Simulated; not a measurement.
# As2Ce2Mn2F2, PBE: a self-consistent calculation at fixed positions

Program: an electronic-structure code (development build), plane waves with its own PAW datasets. The cell is a known structure type with other elements put in, then strained and with its atoms displaced. It was generated, and needn't be a real material.

## Input

Lengths are in Å, energies in eV and positions fractional. Keys for the starting density, mixing and convergence are left out.

```yaml
crystal:
  lattice:
    - [4.217211, 0.018895, 0.023309]
    - [0.018895, 4.083104, -0.045101]
    - [0.051004, -0.09869, 9.085488]
  atoms:
    - { symbol: As, position: [0.017109, 0.498031, 0.319997] }
    - { symbol: As, position: [0.482204, 0.007027, 0.684279] }
    - { symbol: Ce, position: [0.500027, 0.001304, 0.145717] }
    - { symbol: Ce, position: [0.02069, 0.497515, 0.857325] }
    - { symbol: Mn, position: [0.995412, 0.979889, 0.503339] }
    - { symbol: Mn, position: [0.496082, 0.510055, 0.498234] }
    - { symbol: F, position: [0.495975, 0.513592, 0.998862] }
    - { symbol: F, position: [0.999993, 0.998849, 0.993821] }
kpoints:
  mp_grid: { grid: [4, 5, 2], shift: [0.0, 0.5, 0.0] }
magnetization:
  spin_polarized: false
scf:
  occupations: { method: cold, width: 0.1644 }
  lower_state_search: "off"
hamiltonian:
  pseudopotentials: { kind: paw }
  xc: pbe
basis:
  ecutwfc: 420
```

## Result

- Free energy: -32282.6169 eV per cell, -4035.3271 eV per atom (its zero depends on the PAW datasets)
- Energy extrapolated to zero smearing: -32282.5662 eV per cell
- Valence electrons: 98
- k-points at the start of the run: 22
- Spin: not polarised

Electrons near each atom are the smooth valence density's integral over a sphere (radii in Å: As 1.40, Ce 1.40, Mn 1.40, F 0.96). The spheres may overlap, only waves up to 11 Å⁻¹ are summed, and the values aren't ionic charges.

| Atom | Electrons |
|---|---|
| As 1 | 14.07 |
| As 2 | 14.07 |
| Ce 3 | 9.29 |
| Ce 4 | 9.32 |
| Mn 5 | 14.20 |
| Mn 6 | 14.20 |
| F 7 | 6.75 |
| F 8 | 6.75 |

Long-wave Fourier components of the smooth valence density, as its integral over the cell times exp(-iG·r), in electrons:

| h k l | d, Å | Re | Im |
|---|---|---|---|
| 0 0 1 | 9.083 | -13.9 | 0.49 |
| 0 0 2 | 4.542 | 17.5 | 0.84 |
| 1 0 0 | 4.217 | -0.05 | -3.70 |
| 0 1 0 | 4.082 | -0.06 | 2.03 |
| 1 0 1 | 3.841 | 0.51 | -9.97 |
| 1 0 -1 | 3.808 | -0.93 | 10.6 |
| 0 1 -1 | 3.755 | -0.07 | -13.0 |
| 0 1 1 | 3.693 | 0.61 | 10.0 |
| 1 0 2 | 3.108 | 1.24 | 26.0 |
| 1 0 -2 | 3.073 | -0.07 | -22.6 |
| 0 1 -2 | 3.070 | -0.49 | 27.8 |
| 0 0 3 | 3.028 | 0.80 | 0.53 |
| 0 1 2 | 3.003 | -0.80 | -21.4 |
| 1 1 0 | 2.947 | 2.41 | 1.74 |

This state isn't known to be the ground state.
